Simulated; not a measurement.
# Ge2Li2Ti2, a composed functional: a self-consistent calculation at fixed positions

Program: an electronic-structure code (development build), plane waves with its own PAW datasets. The cell is a known structure type with other elements put in, at an estimated volume. It was generated, and needn't be a real material.

## Input

Lengths are in Å, energies in eV and positions fractional. Keys for the starting density, mixing and convergence are left out.

```yaml
crystal:
  lattice:
    - [3.8729529, 0.0, 0.0]
    - [0.0, 3.8729529, 0.0]
    - [0.0, 0.0, 6.42461836]
  atoms:
    - { symbol: Ge, position: [0.0, 0.5, 0.7783] }
    - { symbol: Ge, position: [0.5, 0.0, 0.2217] }
    - { symbol: Li, position: [0.0, 0.5, 0.353] }
    - { symbol: Li, position: [0.5, 0.0, 0.647] }
    - { symbol: Ti, position: [0.0, 0.0, 0.0], spin: 1.0 }
    - { symbol: Ti, position: [0.5, 0.5, 0.0], spin: 1.0 }
kpoints:
  mp_grid: { grid: [5, 5, 3], shift: [0, 0, 0] }
magnetization:
  spin_polarized: true
scf:
  occupations: { method: cold, width: 0.2152 }
hamiltonian:
  pseudopotentials: { kind: paw }
  xc:
    exchange: pbe
    correlation: pbe
    exx: { coeff: 0.41, omega: 0.156 }
basis:
  ecutwfc: 420
```

## Result

- Free energy: -14000.5643 eV per cell, -2333.4274 eV per atom (its zero depends on the PAW datasets)
- Energy extrapolated to zero smearing: -14000.5635 eV per cell
- Valence electrons: 58
- k-points at the start of the run: 12
- Spin: collinear
- Total spin moment of the cell: about 1.4 μB

Electrons near each atom are the smooth valence density's integral over a sphere (radii in Å: Ge 1.40, Li 1.40, Ti 1.40). The spheres may overlap, only waves up to 11 Å⁻¹ are summed, and the values aren't ionic charges. The spin moments are the program's own, from other spheres that don't overlap.

| Atom | Electrons | Spin moment, μB |
|---|---|---|
| Ge 1 | 13.55 | -0.07 |
| Ge 2 | 13.55 | -0.07 |
| Li 3 | 2.67 | 0.00 |
| Li 4 | 2.67 | 0.00 |
| Ti 5 | 11.35 | 0.53 |
| Ti 6 | 11.35 | 0.53 |

Long-wave Fourier components of the smooth valence density, as its integral over the cell times exp(-iG·r), in electrons:

| h k l | d, Å | Re | Im |
|---|---|---|---|
| 0 0 1 | 6.425 | 22.5 | 0.00 |
| 0 1 1 | 3.317 | 0.00 | -17.1 |
| 0 1 -1 | 3.317 | 0.00 | 17.1 |
| 1 0 1 | 3.317 | 0.00 | 17.1 |
| 1 0 -1 | 3.317 | 0.00 | -17.1 |
| 0 0 2 | 3.212 | -4.90 | 0.00 |
| 1 1 0 | 2.739 | -8.57 | 0.00 |
| 1 -1 0 | 2.739 | -8.57 | 0.00 |
| 1 1 1 | 2.519 | 11.1 | 0.00 |
| 1 1 -1 | 2.519 | 11.1 | 0.00 |
| 1 -1 1 | 2.519 | 11.1 | 0.00 |
| 1 -1 -1 | 2.519 | 11.1 | 0.00 |
| 0 1 2 | 2.473 | 0.00 | -9.36 |
| 0 1 -2 | 2.473 | 0.00 | 9.36 |

This state isn't known to be the ground state.
